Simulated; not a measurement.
# NiMn3N, HSE06: a self-consistent calculation at fixed positions

Program: an electronic-structure code (development build), plane waves with its own PAW datasets. The cell is a known structure type with other elements put in, at an estimated volume. It was generated, and needn't be a real material.

## Input

Lengths are in Å, energies in eV and positions fractional. Keys for the starting density, mixing and convergence are left out.

```yaml
crystal:
  lattice:
    - [3.934094, 0.0, 0.0]
    - [0.0, 3.934094, 0.0]
    - [0.0, 0.0, 3.934094]
  atoms:
    - { symbol: Ni, position: [0.0, 0.0, 0.0], spin: 2.0 }
    - { symbol: Mn, position: [0.0, 0.5, 0.5], spin: -4.5 }
    - { symbol: Mn, position: [0.5, 0.0, 0.5], spin: 4.5 }
    - { symbol: Mn, position: [0.5, 0.5, 0.0], spin: -4.5 }
    - { symbol: "N", position: [0.5, 0.5, 0.5] }
kpoints:
  mp_grid: { grid: [5, 5, 5], shift: [0, 0, 0] }
magnetization:
  spin_polarized: true
scf:
  occupations: { method: fermi_dirac, width: 0.0119 }
hamiltonian:
  pseudopotentials: { kind: paw }
  xc: hse06
basis:
  ecutwfc: 420
```

## Result

- Free energy: -17916.8848 eV per cell, -3583.3770 eV per atom (its zero depends on the PAW datasets)
- Energy extrapolated to zero smearing: -17916.8846 eV per cell
- Valence electrons: 68
- k-points at the start of the run: 18
- Spin: collinear
- Total spin moment of the cell: about -4.6 μB

Electrons near each atom are the smooth valence density's integral over a sphere (radii in Å: Ni 1.38, Mn 1.40, N 1.02). The spheres may overlap, only waves up to 11 Å⁻¹ are summed, and the values aren't ionic charges. The spin moments are the program's own, from other spheres that don't overlap.

| Atom | Electrons | Spin moment, μB |
|---|---|---|
| Ni 1 | 17.50 | -0.87 |
| Mn 2 | 14.71 | -3.47 |
| Mn 3 | 14.72 | 3.48 |
| Mn 4 | 14.71 | -3.47 |
| N 5 | 5.25 | 0.05 |

Long-wave Fourier components of the smooth valence density, as its integral over the cell times exp(-iG·r), in electrons:

| h k l | d, Å | Re | Im |
|---|---|---|---|
| 0 0 1 | 3.934 | -0.67 | 0.00 |
| 0 1 0 | 3.934 | -0.62 | 0.00 |
| 1 0 0 | 3.934 | -0.67 | 0.00 |
| 0 1 1 | 2.782 | 6.46 | 0.00 |
| 0 1 -1 | 2.782 | 6.46 | 0.00 |
| 1 0 1 | 2.782 | 6.40 | 0.00 |
| 1 0 -1 | 2.782 | 6.40 | 0.00 |
| 1 1 0 | 2.782 | 6.46 | 0.00 |
| 1 -1 0 | 2.782 | 6.46 | 0.00 |
| 1 1 1 | 2.271 | 34.3 | 0.00 |
| 1 1 -1 | 2.271 | 34.3 | 0.00 |
| 1 -1 1 | 2.271 | 34.3 | 0.00 |
| 1 -1 -1 | 2.271 | 34.3 | 0.00 |
| 0 0 2 | 1.967 | 34.6 | 0.00 |

This state isn't known to be the ground state.
